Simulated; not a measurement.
# ErPt3, a composed functional: a self-consistent calculation at fixed positions

Program: an electronic-structure code (development build), plane waves with its own PAW datasets. The cell matches entry 1524324 of the Crystallography Open Database, at 0.997 times its volume per atom.

## Input

Lengths are in Å, energies in eV and positions fractional. Keys for the starting density, mixing and convergence are left out.

```yaml
crystal:
  lattice:
    - [4.047877, 0.0, 0.0]
    - [0.0, 4.047877, 0.0]
    - [0.0, 0.0, 4.047877]
  atoms:
    - { symbol: Er, position: [0.0, 0.0, 0.0] }
    - { symbol: Pt, position: [0.0, 0.5, 0.5] }
    - { symbol: Pt, position: [0.5, 0.0, 0.5] }
    - { symbol: Pt, position: [0.5, 0.5, 0.0] }
kpoints:
  mp_grid: { grid: [3, 3, 3], shift: [0, 0, 0] }
magnetization:
  spin_polarized: false
scf:
  occupations: { method: fermi_dirac }
hamiltonian:
  pseudopotentials: { kind: paw }
  xc: { preset: r2scan0, exx: 0.325 }
basis:
  ecutwfc: 500
```

## Result

The hybrid ran on the mesh above. Its free energy and density were then corrected to a 5×5×5 mesh, by adding the change that an r2SCAN run showed between the two meshes.

- Free energy: -49689.1198 eV per cell, -12422.2799 eV per atom (its zero depends on the PAW datasets)
- Valence electrons: 76
- Spin: not polarised

Electrons near each atom are the smooth valence density's integral over a sphere (radii in Å: Er 1.40, Pt 1.40). The spheres may overlap, only waves up to 11 Å⁻¹ are summed, and the values aren't ionic charges.

| Atom | Electrons |
|---|---|
| Er 1 | 20.24 |
| Pt 2 | 17.11 |
| Pt 3 | 17.11 |
| Pt 4 | 17.11 |

Long-wave Fourier components of the smooth valence density, as its integral over the cell times exp(-iG·r), in electrons:

| h k l | d, Å | Re | Im |
|---|---|---|---|
| 0 0 1 | 4.048 | 3.53 | 0.00 |
| 0 1 0 | 4.048 | 3.53 | 0.00 |
| 1 0 0 | 4.048 | 3.53 | 0.00 |
| 0 1 1 | 2.862 | 3.64 | 0.00 |
| 0 1 -1 | 2.862 | 3.65 | 0.00 |
| 1 0 1 | 2.862 | 3.65 | 0.00 |
| 1 0 -1 | 2.862 | 3.64 | 0.00 |
| 1 1 0 | 2.862 | 3.64 | 0.00 |
| 1 -1 0 | 2.862 | 3.65 | 0.00 |
| 1 1 1 | 2.337 | 36.4 | 0.00 |
| 1 1 -1 | 2.337 | 36.4 | 0.00 |
| 1 -1 1 | 2.337 | 36.4 | 0.00 |
| 1 -1 -1 | 2.337 | 36.4 | 0.00 |
| 0 0 2 | 2.024 | 30.0 | 0.00 |

This state isn't known to be the ground state.
